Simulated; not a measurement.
# BaYb2CoO5, r2SCAN: a self-consistent calculation at fixed positions

Program: an electronic-structure code (development build), plane waves with its own PAW datasets. The cell is a known structure type with other elements put in, at an estimated volume. It was generated, and needn't be a real material.

## Input

Lengths are in Å, energies in eV and positions fractional. Keys for the starting density, mixing and convergence are left out.

```yaml
crystal:
  lattice:
    - [0.0, 5.760663, 0.0]
    - [3.780244, 0.0, 0.0]
    - [1.890122, 2.880331, -5.572217]
  atoms:
    - { symbol: Ba, position: [0.5, 0.5, 0.0] }
    - { symbol: Yb, position: [0.20323, 0.70323, 0.59354] }
    - { symbol: Yb, position: [0.79677, 0.29677, 0.40646] }
    - { symbol: Co, position: [0.0, 0.0, 0.0] }
    - { symbol: O, position: [0.3897, 0.1504, 0.6992] }
    - { symbol: O, position: [0.9111, 0.1504, 0.6992] }
    - { symbol: O, position: [0.6103, 0.8496, 0.3008] }
    - { symbol: O, position: [0.0889, 0.8496, 0.3008] }
    - { symbol: O, position: [0.0, 0.5, 0.0] }
kpoints:
  mp_grid: { grid: [4, 5, 3], shift: [0.0, 0.5, 0.5] }
magnetization:
  spin_polarized: false
scf:
  occupations: { method: fermi_dirac }
  lower_state_search: standard
hamiltonian:
  pseudopotentials: { kind: paw }
  xc: r2scan
basis:
  ecutwfc: 500
```

## Result

- Free energy: -41561.9760 eV per cell, -4617.9973 eV per atom (its zero depends on the PAW datasets)
- Energy extrapolated to zero smearing: -41561.7587 eV per cell
- Valence electrons: 105
- k-points at the start of the run: 31
- Spin: not polarised

Electrons near each atom are the smooth valence density's integral over a sphere (radii in Å: Ba 1.40, Yb 1.40, Co 1.39, O 0.95). The spheres may overlap, only waves up to 11 Å⁻¹ are summed, and the values aren't ionic charges.

| Atom | Electrons |
|---|---|
| Ba 1 | 7.36 |
| Yb 2 | 22.19 |
| Yb 3 | 22.19 |
| Co 4 | 17.00 |
| O 5 | 5.69 |
| O 6 | 5.69 |
| O 7 | 5.69 |
| O 8 | 5.69 |
| O 9 | 5.83 |

Long-wave Fourier components of the smooth valence density, as its integral over the cell times exp(-iG·r), in electrons:

| h k l | d, Å | Re | Im |
|---|---|---|---|
| 0 0 1 | 5.572 | -14.1 | 0.00 |
| 1 0 0 | 5.117 | 26.7 | 0.00 |
| 1 0 1 | 5.117 | 26.7 | 0.00 |
| 0 1 0 | 3.580 | 5.28 | 0.00 |
| 0 1 1 | 3.580 | 5.28 | 0.00 |
| 1 1 1 | 3.160 | -20.9 | 0.00 |
| 1 -1 0 | 3.160 | -20.9 | 0.00 |
| 1 0 2 | 3.122 | -13.5 | 0.00 |
| 1 0 -1 | 3.122 | -13.5 | 0.00 |
| 2 0 1 | 2.880 | 34.1 | 0.00 |
| 0 0 2 | 2.786 | 17.4 | 0.00 |
| 1 1 2 | 2.749 | 36.0 | 0.00 |
| 1 1 0 | 2.749 | 36.0 | 0.00 |
| 1 -1 1 | 2.749 | 36.0 | 0.00 |

This state isn't known to be the ground state.
